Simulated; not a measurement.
# As2S4Li2, Hartree-Fock: a self-consistent calculation at fixed positions

Program: an electronic-structure code (development build), plane waves with its own PAW datasets. The cell is a known structure type with other elements put in, then strained and with its atoms displaced. It was generated, and needn't be a real material.

## Input

Lengths are in Å, energies in eV and positions fractional. Keys for the starting density, mixing and convergence are left out.

```yaml
crystal:
  lattice:
    - [-0.051881, 5.491672, 0.015713]
    - [5.981049, -2.803349, 0.024426]
    - [2.086549, -0.034892, -5.004463]
  atoms:
    - { symbol: As, position: [0.563689, 0.578584, 0.650047] }
    - { symbol: As, position: [0.997315, 0.574811, 0.14938] }
    - { symbol: S, position: [0.531577, 0.48655, 0.285862] }
    - { symbol: S, position: [0.957249, 0.497527, 0.755033] }
    - { symbol: S, position: [0.761623, 0.986725, 0.487936] }
    - { symbol: S, position: [0.235016, 0.984372, 0.995602] }
    - { symbol: Li, position: [0.725701, 0.989632, 0.019868] }
    - { symbol: Li, position: [0.281983, 0.989684, 0.505895] }
kpoints:
  mp_grid: { grid: [2, 2, 2], shift: [0, 0, 0] }
magnetization:
  spin_polarized: false
scf:
  occupations: { method: fermi_dirac }
hamiltonian:
  pseudopotentials: { kind: paw }
  xc: hf
basis:
  ecutwfc: 420
```

## Result

The hybrid ran on the mesh above. Its free energy and density were then corrected to a 4×3×4 mesh, by adding the change that a PBE run showed between the two meshes.

- Free energy: -13596.6828 eV per cell, -1699.5853 eV per atom (its zero depends on the PAW datasets)
- Valence electrons: 60
- k-points at the start of the run: 8
- Spin: not polarised

Electrons near each atom are the smooth valence density's integral over a sphere (radii in Å: As 1.40, S 1.32, Li 1.40). The spheres may overlap, only waves up to 11 Å⁻¹ are summed, and the values aren't ionic charges.

| Atom | Electrons |
|---|---|
| As 1 | 13.97 |
| As 2 | 13.88 |
| S 3 | 5.42 |
| S 4 | 5.34 |
| S 5 | 5.40 |
| S 6 | 5.38 |
| Li 7 | 2.51 |
| Li 8 | 2.51 |

Long-wave Fourier components of the smooth valence density, as the integral over the cell of the density times exp(-iG·r), in electrons:

| h k l | d, Å | Re | Im |
|---|---|---|---|
| 0 1 0 | 5.508 | -17.7 | 12.6 |
| 0 0 1 | 5.016 | -0.83 | -0.28 |
| 1 -1 0 | 4.945 | 1.24 | -6.92 |
| 1 0 0 | 4.884 | 0.86 | 7.02 |
| 0 1 1 | 4.702 | 0.20 | -0.44 |
| 1 -1 -1 | 3.878 | -9.17 | -17.1 |
| 1 0 1 | 3.825 | 10.9 | -16.5 |
| 1 -1 1 | 3.248 | -16.4 | 4.65 |
| 1 0 -1 | 3.245 | 15.3 | 5.79 |
| 0 1 -1 | 3.159 | 0.74 | 0.30 |
| 1 -2 -1 | 3.103 | -3.50 | 12.4 |
| 1 -2 0 | 3.075 | -2.77 | 4.26 |
| 1 1 1 | 3.046 | 1.67 | 12.7 |
| 1 1 0 | 3.031 | -2.77 | -4.41 |

This state isn't known to be the ground state.
